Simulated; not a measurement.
# LiKSe2, r2SCAN: a self-consistent calculation at fixed positions

Program: an electronic-structure code (development build), plane waves with its own PAW datasets. The cell is a known structure type with other elements put in, at an estimated volume. It was generated, and needn't be a real material.

## Input

Lengths are in Å, energies in eV and positions fractional. Keys for the starting density, mixing and convergence are left out.

```yaml
crystal:
  lattice:
    - [4.014725, 0.0, 0.0]
    - [-2.007363, 3.476855, 0.0]
    - [-2.007363, 1.158952, 7.125748]
  atoms:
    - { symbol: Li, position: [0.5, 0.5, 0.5] }
    - { symbol: K, position: [0.0, 0.0, 0.0] }
    - { symbol: Se, position: [0.23536, 0.76464, 0.70608] }
    - { symbol: Se, position: [0.76464, 0.23536, 0.29392] }
kpoints:
  mp_grid: { grid: [5, 5, 3], shift: [0.5, 0.5, 0.5] }
magnetization:
  spin_polarized: false
scf:
  occupations: { method: gaussian, width: 0.176 }
  lower_state_search: "off"
hamiltonian:
  pseudopotentials: { kind: paw }
  xc: r2scan
basis:
  ecutwfc: 500
```

## Result

- Free energy: -12706.1159 eV per cell, -3176.5290 eV per atom (its zero depends on the PAW datasets)
- Energy extrapolated to zero smearing: -12706.0553 eV per cell
- Valence electrons: 44
- k-points at the start of the run: 24
- Spin: not polarised

Electrons near each atom are the smooth valence density's integral over a sphere (radii in Å: Li 1.40, K 1.40, Se 1.40). The spheres may overlap, only waves up to 11 Å⁻¹ are summed, and the values aren't ionic charges.

| Atom | Electrons |
|---|---|
| Li 1 | 2.60 |
| K 2 | 7.92 |
| Se 3 | 14.82 |
| Se 4 | 14.82 |

Long-wave Fourier components of the smooth valence density, as its integral over the cell times exp(-iG·r), in electrons:

| h k l | d, Å | Re | Im |
|---|---|---|---|
| 0 0 1 | 7.126 | -2.88 | 0.00 |
| 0 0 2 | 3.563 | -12.7 | 0.00 |
| 0 1 0 | 3.432 | 5.86 | 0.00 |
| 1 -1 -1 | 3.432 | 5.86 | 0.00 |
| 1 0 0 | 3.432 | 5.86 | 0.00 |
| 0 1 1 | 3.306 | -15.3 | 0.00 |
| 1 -1 0 | 3.306 | -15.3 | 0.00 |
| 1 0 -1 | 3.306 | -15.3 | 0.00 |
| 0 1 -1 | 2.914 | 26.6 | 0.00 |
| 1 -1 -2 | 2.914 | 26.6 | 0.00 |
| 1 0 1 | 2.914 | 26.6 | 0.00 |
| 0 1 2 | 2.697 | 11.7 | 0.00 |
| 1 0 -2 | 2.697 | 11.7 | 0.00 |
| 1 -1 1 | 2.697 | 11.7 | 0.00 |

This state isn't known to be the ground state.
